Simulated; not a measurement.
# Cl6Na6B2C2, a composed functional: a self-consistent calculation at fixed positions

Program: an electronic-structure code (development build), plane waves with its own PAW datasets. The cell is a known structure type with other elements put in, then strained and with its atoms displaced. It was generated, and needn't be a real material.

## Input

Lengths are in Å, energies in eV and positions fractional. Keys for the starting density, mixing and convergence are left out.

```yaml
crystal:
  lattice:
    - [7.896485, 0.035129, -0.031576]
    - [0.016624, 3.660179, 0.038737]
    - [-2.089654, 0.101912, 10.570932]
  atoms:
    - { symbol: Cl, position: [0.649486, 0.796328, 0.597939] }
    - { symbol: Cl, position: [0.351802, 0.29972, 0.407388] }
    - { symbol: Na, position: [0.281268, 0.734628, 0.59258] }
    - { symbol: Na, position: [0.712896, 0.250971, 0.409424] }
    - { symbol: Cl, position: [0.112994, 0.312407, 0.129999] }
    - { symbol: Cl, position: [0.896624, 0.724741, 0.876712] }
    - { symbol: Na, position: [0.62005, 0.253636, 0.80616] }
    - { symbol: Na, position: [0.409433, 0.796443, 0.193286] }
    - { symbol: Cl, position: [0.01554, 0.298233, 0.654456] }
    - { symbol: Cl, position: [0.980162, 0.740847, 0.380543] }
    - { symbol: Na, position: [0.195129, 0.246455, 0.874855] }
    - { symbol: Na, position: [0.809084, 0.747984, 0.098607] }
    - { symbol: B, position: [0.548396, 0.286391, 0.040743] }
    - { symbol: B, position: [0.488144, 0.812531, 0.963226] }
    - { symbol: C, position: [0.38144, 0.739019, 0.801417] }
    - { symbol: C, position: [0.595547, 0.26434, 0.167479] }
kpoints:
  mp_grid: { grid: [3, 5, 2], shift: [0.0, 0.0, 0.5] }
magnetization:
  spin_polarized: false
scf:
  occupations: { method: fermi_dirac, width: 0.0371 }
  lower_state_search: "off"
hamiltonian:
  pseudopotentials: { kind: paw }
  xc: { exchange: rpw86, correlation: vwn5 }
basis:
  ecutwfc: 420
```

## Result

- Free energy: -16573.0423 eV per cell, -1035.8151 eV per atom (its zero depends on the PAW datasets)
- Energy extrapolated to zero smearing: -16573.0039 eV per cell
- Valence electrons: 110
- k-points at the start of the run: 15
- Spin: not polarised

Electrons near each atom are the smooth valence density's integral over a sphere (radii in Å: Cl 1.28, Na 1.40, B 1.15, C 1.06). The spheres may overlap, only waves up to 11 Å⁻¹ are summed, and the values aren't ionic charges.

| Atom | Electrons |
|---|---|
| Cl 1 | 6.15 |
| Cl 2 | 6.14 |
| Na 3 | 8.36 |
| Na 4 | 8.27 |
| Cl 5 | 6.15 |
| Cl 6 | 6.20 |
| Na 7 | 8.31 |
| Na 8 | 8.34 |
| Cl 9 | 6.13 |
| Cl 10 | 6.11 |
| Na 11 | 8.34 |
| Na 12 | 8.32 |
| B 13 | 3.46 |
| B 14 | 2.59 |
| C 15 | 3.36 |
| C 16 | 3.87 |

Long-wave Fourier components of the smooth valence density, as its integral over the cell times exp(-iG·r), in electrons:

| h k l | d, Å | Re | Im |
|---|---|---|---|
| 0 0 1 | 10.561 | 2.79 | 2.34 |
| 1 0 0 | 7.740 | -6.61 | 1.18 |
| 1 0 -1 | 6.931 | -2.79 | -0.48 |
| 1 0 1 | 5.726 | 4.10 | 3.83 |
| 0 0 2 | 5.280 | -1.12 | -0.48 |
| 1 0 -2 | 4.830 | 6.57 | 1.22 |
| 1 0 2 | 4.008 | 1.87 | 4.69 |
| 2 0 -1 | 3.891 | -4.94 | 2.53 |
| 2 0 0 | 3.870 | -7.63 | -1.46 |
| 0 1 0 | 3.659 | -3.07 | -0.06 |
| 0 0 3 | 3.520 | -17.1 | -5.60 |
| 0 1 1 | 3.481 | 4.95 | -1.11 |
| 1 0 -3 | 3.474 | -9.06 | 4.07 |
| 2 0 -2 | 3.466 | -10.5 | 3.20 |

This state isn't known to be the ground state.
